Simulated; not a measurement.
# Ta2Sn2S4, r2SCAN: a self-consistent calculation at fixed positions

Program: an electronic-structure code (development build), plane waves with its own PAW datasets. The cell is a crystal's, with a point defect. It was generated, and needn't be a real material.

## Input

Lengths are in Å, energies in eV and positions fractional. Keys for the starting density, mixing and convergence are left out.

```yaml
crystal:
  lattice:
    - [1.693129, 2.949877, 0.074662]
    - [-1.581018, 2.88515, 0.042779]
    - [0.168213, 0.357734, 18.294097]
  atoms:
    - { symbol: Ta, position: [0.3496, 0.307313, 0.249435] }
    - { symbol: Sn, position: [0.693687, 0.682955, 0.742659] }
    - { symbol: S, position: [0.985488, 0.916067, 0.159023] }
    - { symbol: S, position: [0.026358, 0.034726, 0.661478] }
    - { symbol: S, position: [0.039021, 0.990939, 0.338118] }
    - { symbol: S, position: [0.989953, 0.993481, 0.849174] }
    - { symbol: Ta, position: [0.061724, 0.995109, 0.9967] }
    - { symbol: Sn, position: [0.992401, 0.053988, 0.490134] }
kpoints:
  mp_grid: { grid: [6, 6, 1], shift: [0.5, 0.0, 0.0] }
magnetization:
  spin_polarized: false
scf:
  occupations: { method: fermi_dirac }
  lower_state_search: "off"
hamiltonian:
  pseudopotentials: { kind: paw }
  xc: r2scan
basis:
  ecutwfc: 500
```

## Result

- Free energy: -35589.8057 eV per cell, -4448.7257 eV per atom (its zero depends on the PAW datasets)
- Energy extrapolated to zero smearing: -35589.7304 eV per cell
- Valence electrons: 78
- k-points at the start of the run: 18
- Spin: not polarised

Electrons near each atom are the smooth valence density's integral over a sphere (radii in Å: Ta 1.40, Sn 1.40, S 1.32). The spheres may overlap, only waves up to 11 Å⁻¹ are summed, and the values aren't ionic charges.

| Atom | Electrons |
|---|---|
| Ta 1 | 11.28 |
| Sn 2 | 12.46 |
| S 3 | 5.48 |
| S 4 | 5.56 |
| S 5 | 5.51 |
| S 6 | 5.28 |
| Ta 7 | 10.64 |
| Sn 8 | 12.07 |

Long-wave Fourier components of the smooth valence density, as the integral over the cell of the density times exp(-iG·r), in electrons:

| h k l | d, Å | Re | Im |
|---|---|---|---|
| 0 0 1 | 18.281 | -1.15 | 0.23 |
| 0 0 2 | 9.140 | -8.96 | 1.06 |
| 0 0 3 | 6.094 | 0.63 | -1.73 |
| 0 0 4 | 4.570 | 28.2 | 6.00 |
| 0 0 5 | 3.656 | -4.51 | -1.10 |
| 0 0 6 | 3.047 | 10.2 | 0.70 |
| 1 1 0 | 2.914 | 13.3 | -4.39 |
| 1 0 0 | 2.901 | 16.7 | -0.19 |
| 1 1 1 | 2.896 | 10.5 | -0.20 |
| 1 0 1 | 2.881 | -14.4 | -1.66 |
| 1 1 -1 | 2.861 | -13.5 | 4.28 |
| 1 0 -1 | 2.850 | 10.4 | -2.79 |
| 1 1 2 | 2.808 | 18.4 | -1.63 |
| 0 1 0 | 2.807 | 16.5 | -0.06 |

This state isn't known to be the ground state.
